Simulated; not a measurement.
# SbO2La2, a composed functional: a self-consistent calculation at fixed positions

Program: an electronic-structure code (development build), plane waves with its own PAW datasets. The cell is a known structure type with other elements put in, at an estimated volume. It was generated, and needn't be a real material.

## Input

Lengths are in Å, energies in eV and positions fractional. Keys for the starting density, mixing and convergence are left out.

```yaml
crystal:
  lattice:
    - [0.0, 3.994496, 0.0]
    - [3.994496, 0.0, 0.0]
    - [1.997248, 1.997248, -6.81862]
  atoms:
    - { symbol: Sb, position: [0.0, 0.0, 0.0] }
    - { symbol: O, position: [0.25, 0.75, 0.5] }
    - { symbol: O, position: [0.75, 0.25, 0.5] }
    - { symbol: La, position: [0.344, 0.344, 0.312] }
    - { symbol: La, position: [0.656, 0.656, 0.688] }
kpoints:
  mp_grid: { grid: [5, 5, 3], shift: [0.0, 0.0, 0.0] }
magnetization:
  spin_polarized: false
scf:
  occupations: { method: fermi_dirac }
  lower_state_search: "off"
hamiltonian:
  pseudopotentials: { kind: paw }
  xc: { exchange: r2scan, correlation: pbesol }
basis:
  ecutwfc: 500
```

## Result

- Free energy: -20207.7183 eV per cell, -4041.5437 eV per atom (its zero depends on the PAW datasets)
- Energy extrapolated to zero smearing: -20207.6895 eV per cell
- Valence electrons: 49
- k-points at the start of the run: 24
- Spin: not polarised

Electrons near each atom are the smooth valence density's integral over a sphere (radii in Å: Sb 1.40, O 0.95, La 1.40). The spheres may overlap, only waves up to 11 Å⁻¹ are summed, and the values aren't ionic charges.

| Atom | Electrons |
|---|---|
| Sb 1 | 13.14 |
| O 2 | 5.77 |
| O 3 | 5.77 |
| La 4 | 8.24 |
| La 5 | 8.24 |

Long-wave Fourier components of the smooth valence density, as its integral over the cell times exp(-iG·r), in electrons:

| h k l | d, Å | Re | Im |
|---|---|---|---|
| 0 0 1 | 6.819 | -4.86 | 0.00 |
| 0 1 0 | 3.833 | 4.44 | 0.00 |
| 0 1 1 | 3.833 | 4.44 | 0.00 |
| 1 0 0 | 3.833 | 4.44 | 0.00 |
| 1 0 1 | 3.833 | 4.44 | 0.00 |
| 0 0 2 | 3.409 | 12.7 | 0.00 |
| 0 1 2 | 3.001 | 16.8 | 0.00 |
| 0 1 -1 | 3.001 | 16.8 | 0.00 |
| 1 0 2 | 3.001 | 16.8 | 0.00 |
| 1 0 -1 | 3.001 | 16.8 | 0.00 |
| 1 1 1 | 2.825 | 6.83 | 0.00 |
| 1 -1 0 | 2.825 | 6.83 | 0.00 |
| 1 1 0 | 2.610 | 13.7 | 0.00 |
| 1 1 2 | 2.610 | 13.7 | 0.00 |

This state isn't known to be the ground state.
